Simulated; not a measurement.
# Ho2Ba2Fe4O10, a composed functional +U: a self-consistent calculation at fixed positions

Program: an electronic-structure code (development build), plane waves with its own PAW datasets. The cell is strained, with displaced atoms. It was generated, and needn't be a real material.

## Input

Lengths are in Å, energies in eV and positions fractional. Keys for the starting density, mixing and convergence are left out.

```yaml
crystal:
  lattice:
    - [3.849165, 3.822314, -0.000601]
    - [-3.910252, 3.883623, -0.051643]
    - [0.049072, -0.05041, 7.381637]
  atoms:
    - { symbol: Ho, position: [0.002896, 0.003673, 0.500749], spin: 4.0 }
    - { symbol: Ho, position: [0.50186, 0.495063, 0.501921], spin: -4.0 }
    - { symbol: Ba, position: [0.999834, 0.998849, 0.998275] }
    - { symbol: Ba, position: [0.509257, 0.502707, 0.000463] }
    - { symbol: Fe, position: [0.499929, 0.004594, 0.263974], spin: 4.0 }
    - { symbol: Fe, position: [0.000489, 0.497578, 0.265034], spin: -4.0 }
    - { symbol: Fe, position: [0.496998, 0.003224, 0.73672], spin: 4.0 }
    - { symbol: Fe, position: [0.992178, 0.498549, 0.734779], spin: -4.0 }
    - { symbol: O, position: [0.496829, 0.999237, 0.001746] }
    - { symbol: O, position: [0.99222, 0.494953, 0.002311] }
    - { symbol: O, position: [0.751797, 0.247093, 0.311622] }
    - { symbol: O, position: [0.249541, 0.75048, 0.308888] }
    - { symbol: O, position: [0.753793, 0.247413, 0.687545] }
    - { symbol: O, position: [0.254325, 0.746325, 0.682284] }
    - { symbol: O, position: [0.252518, 0.24523, 0.314153] }
    - { symbol: O, position: [0.747568, 0.751163, 0.314852] }
    - { symbol: O, position: [0.246767, 0.244173, 0.685814] }
    - { symbol: O, position: [0.752644, 0.746287, 0.684232] }
kpoints:
  mp_grid: { grid: [4, 3, 3], shift: [0.0, 0.0, 0.0] }
magnetization:
  spin_polarized: true
scf:
  occupations: { method: fermi_dirac }
hamiltonian:
  pseudopotentials: { kind: paw }
  xc: { exchange: { rpbe: 0.64, pbe: 0.36 }, correlation: pbe }
  hubbard:
    projectors: all-electron-ortho-atomic
    sites:
      - { species: Fe, l: d, u_eff: 3.38 }
      - { species: Ho, l: f, u_eff: 2.71 }
basis:
  ecutwfc: 420
```

## Result

- Free energy: -58190.9564 eV per cell, -3232.8309 eV per atom (its zero depends on the PAW datasets)
- Energy extrapolated to zero smearing: -58190.9480 eV per cell
- Valence electrons: 186
- k-points at the start of the run: 19
- Spin: collinear
- Total spin moment of the cell: about 0.0 μB

Electrons near each atom are the smooth valence density's integral over a sphere (radii in Å: Ho 1.40, Ba 1.40, Fe 1.40, O 0.95). The spheres may overlap, only waves up to 11 Å⁻¹ are summed, and the values aren't ionic charges. The spin moments are the program's own, from other spheres that don't overlap.

| Atom | Electrons | Spin moment, μB |
|---|---|---|
| Ho 1 | 18.94 | 3.89 |
| Ho 2 | 18.92 | -3.89 |
| Ba 3 | 7.44 | 0.00 |
| Ba 4 | 7.45 | 0.00 |
| Fe 5 | 16.21 | 3.50 |
| Fe 6 | 16.09 | -3.49 |
| Fe 7 | 16.09 | 3.44 |
| Fe 8 | 16.13 | -3.44 |
| O 9 | 5.74 | 0.20 |
| O 10 | 5.74 | -0.20 |
| O 11 | 5.77 | 0.01 |
| O 12 | 5.75 | 0.00 |
| O 13 | 5.78 | -0.02 |
| O 14 | 5.75 | 0.01 |
| O 15 | 5.77 | 0.01 |
| O 16 | 5.74 | 0.00 |
| O 17 | 5.77 | 0.02 |
| O 18 | 5.76 | -0.03 |

Long-wave Fourier components of the smooth valence density, as its integral over the cell times exp(-iG·r), in electrons:

| h k l | d, Å | Re | Im |
|---|---|---|---|
| 0 0 1 | 7.381 | -33.8 | 0.10 |
| 0 1 0 | 5.510 | 0.36 | -1.94 |
| 1 0 0 | 5.425 | 0.09 | 0.82 |
| 0 1 -1 | 4.456 | 0.18 | 1.08 |
| 0 1 1 | 4.376 | 0.05 | 0.55 |
| 1 0 -1 | 4.372 | 0.25 | 0.42 |
| 1 0 1 | 4.370 | -0.80 | 0.74 |
| 1 -1 0 | 3.879 | -19.7 | -1.97 |
| 1 1 0 | 3.852 | -19.7 | -2.21 |
| 0 0 2 | 3.690 | -26.8 | -1.11 |
| 1 -1 1 | 3.452 | -25.7 | 0.71 |
| 1 1 -1 | 3.434 | -27.0 | -0.55 |
| 1 -1 -1 | 3.415 | -26.9 | -0.27 |
| 1 1 1 | 3.396 | -24.6 | 0.02 |

A later search on this cell and these settings reached a lower state, so the state above isn't the ground state. An open f shell has many self-consistent states, and a run often ends in a higher one.
